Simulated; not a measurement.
# Mg2Sb2Ba, PBEsol: a self-consistent calculation at fixed positions

Program: an electronic-structure code (development build), plane waves with its own PAW datasets. The cell is strained, with displaced atoms. It was generated, and needn't be a real material.

## Input

Lengths are in Å, energies in eV and positions fractional. Keys for the starting density, mixing and convergence are left out.

```yaml
crystal:
  lattice:
    - [2.444884, 4.214257, -0.016926]
    - [-2.438247, 4.210425, 0.015166]
    - [-0.054495, -0.001726, 8.229238]
  atoms:
    - { symbol: Mg, position: [0.440338, 0.311019, 0.643106] }
    - { symbol: Mg, position: [0.626537, 0.591012, 0.351514] }
    - { symbol: Sb, position: [0.393705, 0.32881, 0.286689] }
    - { symbol: Sb, position: [0.566469, 0.693038, 0.703164] }
    - { symbol: Ba, position: [0.996934, 0.002645, 0.990643] }
kpoints:
  mp_grid: { grid: [4, 4, 3], shift: [0.0, 0.0, 0.5] }
magnetization:
  spin_polarized: false
scf:
  occupations: { method: fermi_dirac }
  lower_state_search: "off"
hamiltonian:
  pseudopotentials: { kind: paw }
  xc: pbesol
basis:
  ecutwfc: 420
```

## Result

- Free energy: -22503.1010 eV per cell, -4500.6202 eV per atom (its zero depends on the PAW datasets)
- Energy extrapolated to zero smearing: -22503.0940 eV per cell
- Valence electrons: 60
- k-points at the start of the run: 26
- Spin: not polarised

Electrons near each atom are the smooth valence density's integral over a sphere (radii in Å: Mg 1.40, Sb 1.40, Ba 1.40). The spheres may overlap, only waves up to 11 Å⁻¹ are summed, and the values aren't ionic charges.

| Atom | Electrons |
|---|---|
| Mg 1 | 9.15 |
| Mg 2 | 9.26 |
| Sb 3 | 13.38 |
| Sb 4 | 13.35 |
| Ba 5 | 7.33 |

Long-wave Fourier components of the smooth valence density, as its integral over the cell times exp(-iG·r), in electrons:

| h k l | d, Å | Re | Im |
|---|---|---|---|
| 0 0 1 | 8.229 | -10.3 | 0.05 |
| 1 0 0 | 4.227 | -26.9 | 0.46 |
| 0 1 0 | 4.222 | -13.7 | -2.52 |
| 1 1 0 | 4.212 | 4.71 | 0.05 |
| 0 0 2 | 4.114 | -18.2 | -0.75 |
| 1 0 -1 | 3.778 | 21.1 | 0.99 |
| 0 1 1 | 3.773 | 3.05 | 5.71 |
| 1 1 -1 | 3.750 | -3.87 | 0.15 |
| 1 1 1 | 3.749 | 12.5 | 0.59 |
| 1 0 1 | 3.743 | 13.3 | -3.30 |
| 0 1 -1 | 3.739 | 22.2 | -3.42 |
| 1 0 -2 | 2.966 | 22.1 | -2.35 |
| 0 1 2 | 2.963 | 10.0 | -2.46 |
| 1 1 -2 | 2.944 | -0.08 | -1.36 |

This state isn't known to be the ground state.
